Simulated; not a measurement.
# Rh5Hf, PBE: a self-consistent calculation at fixed positions

Program: an electronic-structure code (development build), plane waves with its own PAW datasets. The cell is a known structure type with other elements put in, then strained and with its atoms displaced. It was generated, and needn't be a real material.

## Input

Lengths are in Å, energies in eV and positions fractional. Keys for the starting density, mixing and convergence are left out.

```yaml
crystal:
  lattice:
    - [4.863034, 0.069307, -0.031065]
    - [-2.371495, 4.262238, -0.006051]
    - [-0.025454, -0.020421, 4.126967]
  atoms:
    - { symbol: Rh, position: [0.319089, 0.663957, 0.005262] }
    - { symbol: Rh, position: [0.65736, 0.318229, 0.006543] }
    - { symbol: Hf, position: [0.989308, 0.996749, 0.979707] }
    - { symbol: Rh, position: [0.502789, 0.001131, 0.506477] }
    - { symbol: Rh, position: [0.491037, 0.497108, 0.498305] }
    - { symbol: Rh, position: [0.012287, 0.498858, 0.498423] }
kpoints:
  mp_grid: { grid: [4, 4, 4], shift: [0.0, 0.0, 0.0] }
magnetization:
  spin_polarized: false
scf:
  occupations: { method: fermi_dirac }
  lower_state_search: "off"
hamiltonian:
  pseudopotentials: { kind: paw }
  xc: pbe
basis:
  ecutwfc: 420
```

## Result

- Free energy: -47735.4347 eV per cell, -7955.9058 eV per atom (its zero depends on the PAW datasets)
- Energy extrapolated to zero smearing: -47735.3302 eV per cell
- Valence electrons: 111
- k-points at the start of the run: 36
- Spin: not polarised

Electrons near each atom are the smooth valence density's integral over a sphere (radii in Å: Rh 1.40, Hf 1.40). The spheres may overlap, only waves up to 11 Å⁻¹ are summed, and the values aren't ionic charges.

| Atom | Electrons |
|---|---|
| Rh 1 | 16.89 |
| Rh 2 | 16.83 |
| Hf 3 | 23.88 |
| Rh 4 | 16.92 |
| Rh 5 | 16.96 |
| Rh 6 | 16.94 |

Long-wave Fourier components of the smooth valence density, as its integral over the cell times exp(-iG·r), in electrons:

| h k l | d, Å | Re | Im |
|---|---|---|---|
| 0 1 0 | 4.295 | -4.99 | -0.71 |
| 1 0 0 | 4.283 | -5.58 | -1.11 |
| 1 -1 0 | 4.181 | -7.05 | 2.47 |
| 0 0 1 | 4.127 | 7.36 | 1.91 |
| 1 0 -1 | 2.995 | 17.5 | -0.55 |
| 0 1 -1 | 2.990 | 18.0 | -3.10 |
| 0 1 1 | 2.962 | 17.6 | 3.34 |
| 1 0 1 | 2.949 | 17.1 | 3.76 |
| 1 -1 -1 | 2.946 | 16.1 | -2.99 |
| 1 -1 1 | 2.928 | 15.7 | 1.36 |
| 1 1 0 | 2.498 | 23.7 | 5.17 |
| 1 -2 0 | 2.438 | 23.1 | -1.22 |
| 2 -1 0 | 2.431 | 23.1 | 3.60 |
| 1 1 -1 | 2.151 | 35.2 | 0.98 |

This state isn't known to be the ground state.
